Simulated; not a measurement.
# Lu4S8Ti2, PBEsol +U: a self-consistent calculation at fixed positions

Program: an electronic-structure code (development build), plane waves with its own PAW datasets. The cell is a known structure type with other elements put in, at an estimated volume. It was generated, and needn't be a real material.

## Input

Lengths are in Å, energies in eV and positions fractional. Keys for the starting density, mixing and convergence are left out.

```yaml
crystal:
  lattice:
    - [0.0, 5.40772013, 5.40772013]
    - [5.40772013, 0.0, 5.40772013]
    - [5.40772013, 5.40772013, 0.0]
  atoms:
    - { symbol: Lu, position: [0.625, 0.625, 0.625] }
    - { symbol: Lu, position: [0.125, 0.625, 0.625] }
    - { symbol: Lu, position: [0.625, 0.625, 0.125] }
    - { symbol: Lu, position: [0.625, 0.125, 0.625] }
    - { symbol: S, position: [0.374, 0.374, 0.374] }
    - { symbol: S, position: [0.372, 0.876, 0.876] }
    - { symbol: S, position: [0.374, 0.374, 0.878] }
    - { symbol: S, position: [0.876, 0.372, 0.876] }
    - { symbol: S, position: [0.878, 0.374, 0.374] }
    - { symbol: S, position: [0.876, 0.876, 0.876] }
    - { symbol: S, position: [0.374, 0.878, 0.374] }
    - { symbol: S, position: [0.876, 0.876, 0.372] }
    - { symbol: Ti, position: [0.0, 0.0, 0.0] }
    - { symbol: Ti, position: [0.25, 0.25, 0.25] }
kpoints:
  mp_grid: { grid: [3, 3, 3], shift: [0.0, 0.0, 0.0] }
magnetization:
  spin_polarized: false
scf:
  occupations: { method: gaussian, width: 0.0827 }
  lower_state_search: "off"
hamiltonian:
  pseudopotentials: { kind: paw }
  xc: pbesol
  hubbard:
    projectors: all-electron-ortho-atomic
    sites: [{ species: Ti, l: d, u_eff: 4.73 }]
basis:
  ecutwfc: 420
```

## Result

- Free energy: -70486.5732 eV per cell, -5034.7552 eV per atom (its zero depends on the PAW datasets)
- Energy extrapolated to zero smearing: -70486.5498 eV per cell
- Valence electrons: 172
- k-points at the start of the run: 4
- Spin: not polarised

Electrons near each atom are the smooth valence density's integral over a sphere (radii in Å: Lu 1.40, S 1.32, Ti 1.40). The spheres may overlap, only waves up to 11 Å⁻¹ are summed, and the values aren't ionic charges.

| Atom | Electrons |
|---|---|
| Lu 1 | 22.90 |
| Lu 2 | 22.90 |
| Lu 3 | 22.90 |
| Lu 4 | 22.90 |
| S 5 | 5.47 |
| S 6 | 5.47 |
| S 7 | 5.47 |
| S 8 | 5.47 |
| S 9 | 5.47 |
| S 10 | 5.47 |
| S 11 | 5.47 |
| S 12 | 5.47 |
| Ti 13 | 10.99 |
| Ti 14 | 10.99 |

Eigenvalues of the Hubbard occupation matrices (for one spin):

- Ti 13 3d: 0.13 0.13 0.33 0.33 0.33
- Ti 14 3d: 0.13 0.13 0.33 0.33 0.33

Long-wave Fourier components of the smooth valence density, as its integral over the cell times exp(-iG·r), in electrons:

| h k l | d, Å | Re | Im |
|---|---|---|---|
| 0 0 1 | 6.244 | -21.1 | 21.1 |
| 0 1 0 | 6.244 | -21.1 | 21.1 |
| 1 0 0 | 6.244 | -21.1 | 21.1 |
| 1 1 1 | 6.244 | -21.1 | -21.1 |
| 0 1 -1 | 3.824 | 16.8 | 0.00 |
| 1 0 -1 | 3.824 | 16.8 | 0.00 |
| 1 1 2 | 3.824 | 16.8 | 0.00 |
| 1 2 1 | 3.824 | 16.8 | 0.00 |
| 1 -1 0 | 3.824 | 16.8 | 0.00 |
| 2 1 1 | 3.824 | 16.8 | 0.00 |
| 0 1 2 | 3.261 | 33.1 | 33.1 |
| 0 2 1 | 3.261 | 33.1 | 33.1 |
| 1 0 2 | 3.261 | 33.1 | 33.1 |
| 1 1 -1 | 3.261 | 33.1 | -33.1 |

A later search on this cell and these settings reached a lower state, so the state above isn't the ground state.
